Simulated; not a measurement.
# Se4Er2, B3LYP5: a self-consistent calculation at fixed positions

Program: an electronic-structure code (development build), plane waves with its own PAW datasets. The cell is a known structure type with other elements put in, at an estimated volume. It was generated, and needn't be a real material.

## Input

Lengths are in Å, energies in eV and positions fractional. Keys for the starting density, mixing and convergence are left out.

```yaml
crystal:
  lattice:
    - [4.079194, 0.0, 0.0]
    - [0.0, 4.079194, 0.0]
    - [0.0, 0.0, 8.334662]
  atoms:
    - { symbol: Se, position: [0.0, 0.0, 0.0] }
    - { symbol: Se, position: [0.5, 0.5, 0.0] }
    - { symbol: Se, position: [0.5, 0.0, 0.63] }
    - { symbol: Se, position: [0.0, 0.5, 0.37] }
    - { symbol: Er, position: [0.5, 0.0, 0.27], spin: 3.0 }
    - { symbol: Er, position: [0.0, 0.5, 0.73], spin: 3.0 }
kpoints:
  mp_grid: { grid: [3, 3, 1], shift: [0, 0, 0] }
magnetization:
  spin_polarized: true
scf:
  occupations: { method: methfessel_paxton, width: 0.0178 }
hamiltonian:
  pseudopotentials: { kind: paw }
  xc: b3lyp5
basis:
  ecutwfc: 420
```

## Result

The hybrid ran on the mesh above. Its free energy and density were then corrected to a 5×5×2 mesh, by adding the change that a BLYP run showed between the two meshes.

- Free energy: -46095.4452 eV per cell, -7682.5742 eV per atom (its zero depends on the PAW datasets)
- Valence electrons: 108
- Spin: collinear
- Total spin moment of the cell: about 5.6 μB

Electrons near each atom are the smooth valence density's integral over a sphere (radii in Å: Se 1.40, Er 1.40). The spheres may overlap, only waves up to 11 Å⁻¹ are summed, and the values aren't ionic charges. The spin moments are the program's own, from other spheres that don't overlap.

| Atom | Electrons | Spin moment, μB |
|---|---|---|
| Se 1 | 15.01 | -0.09 |
| Se 2 | 15.01 | -0.08 |
| Se 3 | 15.16 | 0.00 |
| Se 4 | 15.16 | 0.00 |
| Er 5 | 19.68 | 2.98 |
| Er 6 | 19.68 | 2.98 |

Long-wave Fourier components of the smooth valence density, as its integral over the cell times exp(-iG·r), in electrons:

| h k l | d, Å | Re | Im |
|---|---|---|---|
| 0 0 1 | 8.335 | 4.28 | 0.00 |
| 0 0 2 | 4.167 | -8.87 | 0.00 |
| 0 1 1 | 3.664 | 0.00 | -13.9 |
| 0 1 -1 | 3.664 | 0.00 | 13.9 |
| 1 0 1 | 3.664 | 0.00 | 13.9 |
| 1 0 -1 | 3.664 | 0.00 | -13.9 |
| 0 1 2 | 2.915 | 0.00 | -14.5 |
| 0 1 -2 | 2.915 | 0.00 | 14.5 |
| 1 0 2 | 2.915 | 0.00 | 14.5 |
| 1 0 -2 | 2.915 | 0.00 | -14.5 |
| 1 1 0 | 2.884 | -28.0 | 0.00 |
| 1 -1 0 | 2.884 | -28.0 | 0.00 |
| 0 0 3 | 2.778 | 46.4 | 0.00 |
| 1 1 1 | 2.726 | 37.9 | 0.00 |

This state isn't known to be the ground state. A hybrid can settle in a wrong state on a partly filled d or f shell, so these values are doubtful.
